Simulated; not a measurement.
# PbCs2Cl6, a composed functional: a self-consistent calculation at fixed positions

Program: an electronic-structure code (development build), plane waves with its own PAW datasets. The cell is a slab in vacuum. It was generated, and needn't be a real material.

## Input

Lengths are in Å, energies in eV and positions fractional. Keys for the starting density, mixing and convergence are left out.

```yaml
crystal:
  lattice:
    - [7.045289, 0.0, 0.0]
    - [3.469205, 6.03123, 0.0]
    - [0.0, 0.0, 20.20190063]
  atoms:
    - { symbol: Pb, position: [0.151257, 0.220195, 0.50579988] }
    - { symbol: Cs, position: [0.560373, 0.506296, 0.57924751] }
    - { symbol: Cs, position: [0.837837, 0.815363, 0.43153886] }
    - { symbol: Cl, position: [0.299503, 0.330482, 0.43174956] }
    - { symbol: Cl, position: [0.014295, 0.492569, 0.55508433] }
    - { symbol: Cl, position: [0.010655, 0.025868, 0.55654176] }
    - { symbol: Cl, position: [0.348224, 0.902, 0.42075249] }
    - { symbol: Cl, position: [0.486166, 0.019892, 0.56930793] }
    - { symbol: Cl, position: [0.864856, 0.314398, 0.4351526] }
kpoints:
  mp_grid: { grid: [3, 3, 1], shift: [0.0, 0.0, 0.0] }
magnetization:
  spin_polarized: false
scf:
  occupations: { method: fermi_dirac }
  lower_state_search: "off"
hamiltonian:
  pseudopotentials: { kind: paw }
  xc: { exchange: r2scan, correlation: pbe }
efield:
  axis: 3
  dipole_correction: true
basis:
  ecutwfc: 500
```

## Result

- Free energy: -29799.2487 eV per cell, -3311.0276 eV per atom (its zero depends on the PAW datasets)
- Energy extrapolated to zero smearing: -29799.2487 eV per cell
- Valence electrons: 74
- k-points at the start of the run: 5
- Spin: not polarised

Electrons near each atom are the smooth valence density's integral over a sphere (radii in Å: Pb 1.40, Cs 1.40, Cl 1.28). The spheres may overlap, only waves up to 11 Å⁻¹ are summed, and the values aren't ionic charges.

| Atom | Electrons |
|---|---|
| Pb 1 | 13.11 |
| Cs 2 | 6.71 |
| Cs 3 | 6.72 |
| Cl 4 | 6.49 |
| Cl 5 | 6.86 |
| Cl 6 | 6.40 |
| Cl 7 | 6.30 |
| Cl 8 | 6.33 |
| Cl 9 | 6.42 |

Long-wave Fourier components of the smooth valence density, as its integral over the cell times exp(-iG·r), in electrons:

| h k l | d, Å | Re | Im |
|---|---|---|---|
| 0 0 1 | 20.202 | -67.3 | -0.33 |
| 0 0 2 | 10.101 | 49.5 | 0.33 |
| 0 0 3 | 6.734 | -26.4 | 0.20 |
| 1 0 0 | 6.107 | 8.53 | -9.00 |
| 1 1 0 | 6.060 | -13.3 | -13.7 |
| 0 1 0 | 6.031 | 3.96 | -14.3 |
| 1 0 1 | 5.846 | -9.88 | 7.26 |
| 1 0 -1 | 5.846 | -8.01 | 10.4 |
| 1 1 1 | 5.805 | 13.5 | 14.9 |
| 1 1 -1 | 5.805 | 12.0 | 10.6 |
| 0 1 1 | 5.779 | -2.90 | 12.4 |
| 0 1 -1 | 5.779 | -4.53 | 15.6 |
| 1 0 2 | 5.226 | 11.2 | -6.05 |
| 1 0 -2 | 5.226 | 8.50 | -10.6 |

This state isn't known to be the ground state.
